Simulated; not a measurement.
# Ni2Te2, a composed functional: a self-consistent calculation at fixed positions

Program: an electronic-structure code (development build), plane waves with its own PAW datasets. The cell matches entry 1537872 of the Crystallography Open Database, at 0.973 times its volume per atom.

## Input

Lengths are in Å, energies in eV and positions fractional. Keys for the starting density, mixing and convergence are left out.

```yaml
crystal:
  lattice:
    - [3.9272616, 0.0, 0.0]
    - [-1.9636308, 3.40110365, 0.0]
    - [0.0, 0.0, 5.30140686]
  atoms:
    - { symbol: Ni, position: [0.0, 0.0, 0.0], spin: 2.0 }
    - { symbol: Ni, position: [0.0, 0.0, 0.5], spin: -2.0 }
    - { symbol: Te, position: [0.3333, 0.6667, 0.25] }
    - { symbol: Te, position: [0.6666, 0.3333, 0.75] }
kpoints:
  mp_grid: { grid: [5, 5, 4], shift: [0, 0, 0] }
magnetization:
  spin_polarized: true
scf:
  occupations: { method: gaussian, width: 0.0125 }
hamiltonian:
  pseudopotentials: { kind: paw }
  xc: { exchange: pbe, correlation: pbe, exx: { coeff: 0.12 } }
basis:
  ecutwfc: 420
```

## Result

- Free energy: -25641.5243 eV per cell, -6410.3811 eV per atom (its zero depends on the PAW datasets)
- Energy extrapolated to zero smearing: -25641.5242 eV per cell
- Valence electrons: 68
- k-points at the start of the run: 33
- Spin: collinear
- Total spin moment of the cell: about 0.1 μB

Electrons near each atom are the smooth valence density's integral over a sphere (radii in Å: Ni 1.38, Te 1.40). The spheres may overlap, only waves up to 11 Å⁻¹ are summed, and the values aren't ionic charges. The spin moments are the program's own, from other spheres that don't overlap.

| Atom | Electrons | Spin moment, μB |
|---|---|---|
| Ni 1 | 17.86 | 0.03 |
| Ni 2 | 17.86 | 0.03 |
| Te 3 | 14.25 | 0.00 |
| Te 4 | 14.25 | 0.00 |

Long-wave Fourier components of the smooth valence density, as its integral over the cell times exp(-iG·r), in electrons:

| h k l | d, Å | Re | Im |
|---|---|---|---|
| 1 0 0 | 3.401 | 18.5 | 0.00 |
| 1 -1 0 | 3.401 | 18.5 | 0.00 |
| 0 1 0 | 3.401 | 18.5 | 0.00 |
| 1 0 1 | 2.863 | -15.5 | 0.00 |
| 1 0 -1 | 2.863 | 15.5 | 0.00 |
| 1 -1 1 | 2.863 | 15.5 | 0.00 |
| 1 -1 -1 | 2.863 | -15.5 | 0.00 |
| 0 1 1 | 2.863 | 15.5 | 0.00 |
| 0 1 -1 | 2.863 | -15.5 | 0.00 |
| 0 0 2 | 2.651 | 8.99 | 0.00 |
| 1 0 2 | 2.091 | 28.1 | 0.00 |
| 1 0 -2 | 2.091 | 28.1 | 0.00 |
| 1 -1 2 | 2.091 | 28.1 | 0.00 |
| 1 -1 -2 | 2.091 | 28.1 | 0.00 |

This state isn't known to be the ground state.
